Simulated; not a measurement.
# O6Li2Nb2, a composed functional: a self-consistent calculation at fixed positions

Program: an electronic-structure code (development build), plane waves with its own PAW datasets. The cell is a slab in vacuum. It was generated, and needn't be a real material.

## Input

Lengths are in Å, energies in eV and positions fractional. Keys for the starting density, mixing and convergence are left out.

```yaml
crystal:
  lattice:
    - [5.669257, 0.0, 0.0]
    - [-2.519127, -4.649156, 0.0]
    - [0.0, 0.0, 14.437521]
  atoms:
    - { symbol: O, position: [0.064619, 0.605218, 0.179557] }
    - { symbol: O, position: [0.198676, 0.195438, 0.045162] }
    - { symbol: O, position: [0.007408, 0.081597, 0.250937] }
    - { symbol: O, position: [0.551388, 0.130283, 0.182448] }
    - { symbol: O, position: [0.680467, 0.728478, 0.100195] }
    - { symbol: O, position: [0.769551, 0.266166, 0.020505] }
    - { symbol: Li, position: [0.689081, 0.582305, 0.230606] }
    - { symbol: Li, position: [0.302493, 0.864081, 0.046268] }
    - { symbol: Nb, position: [0.923254, 0.179579, 0.12975] }
    - { symbol: Nb, position: [0.248223, 0.845509, 0.291177] }
kpoints:
  mp_grid: { grid: [4, 4, 1], shift: [0.5, 0.5, 0.0] }
magnetization:
  spin_polarized: false
scf:
  occupations: { method: cold, width: 0.0248 }
  lower_state_search: "off"
hamiltonian:
  pseudopotentials: { kind: paw }
  xc: { exchange: r2scan, correlation: pbe }
basis:
  ecutwfc: 500
```

## Result

- Free energy: -12941.9817 eV per cell, -1294.1982 eV per atom (its zero depends on the PAW datasets)
- Energy extrapolated to zero smearing: -12941.9814 eV per cell
- Valence electrons: 68
- k-points at the start of the run: 8
- Spin: not polarised

Electrons near each atom are the smooth valence density's integral over a sphere (radii in Å: O 0.95, Li 1.40, Nb 1.40). The spheres may overlap, only waves up to 11 Å⁻¹ are summed, and the values aren't ionic charges.

| Atom | Electrons |
|---|---|
| O 1 | 5.65 |
| O 2 | 5.53 |
| O 3 | 5.65 |
| O 4 | 5.55 |
| O 5 | 5.47 |
| O 6 | 5.48 |
| Li 7 | 2.78 |
| Li 8 | 2.43 |
| Nb 9 | 11.72 |
| Nb 10 | 11.00 |

Long-wave Fourier components of the smooth valence density, as its integral over the cell times exp(-iG·r), in electrons:

| h k l | d, Å | Re | Im |
|---|---|---|---|
| 0 0 1 | 14.438 | 30.2 | -47.4 |
| 0 0 2 | 7.219 | -11.7 | -26.7 |
| 1 0 0 | 4.985 | 12.6 | -0.52 |
| 0 0 3 | 4.812 | -3.65 | -1.65 |
| 1 0 1 | 4.712 | 2.23 | -1.71 |
| 1 0 -1 | 4.712 | 8.12 | 17.6 |
| 1 -1 0 | 4.693 | -8.06 | 1.94 |
| 0 1 0 | 4.649 | 13.5 | -6.48 |
| 1 -1 1 | 4.463 | -0.28 | 12.7 |
| 1 -1 -1 | 4.463 | 0.13 | -0.61 |
| 0 1 1 | 4.425 | 3.41 | -22.5 |
| 0 1 -1 | 4.425 | 2.12 | -1.21 |
| 1 0 2 | 4.102 | 6.32 | 0.89 |
| 1 0 -2 | 4.102 | -14.6 | 12.2 |

This state isn't known to be the ground state.
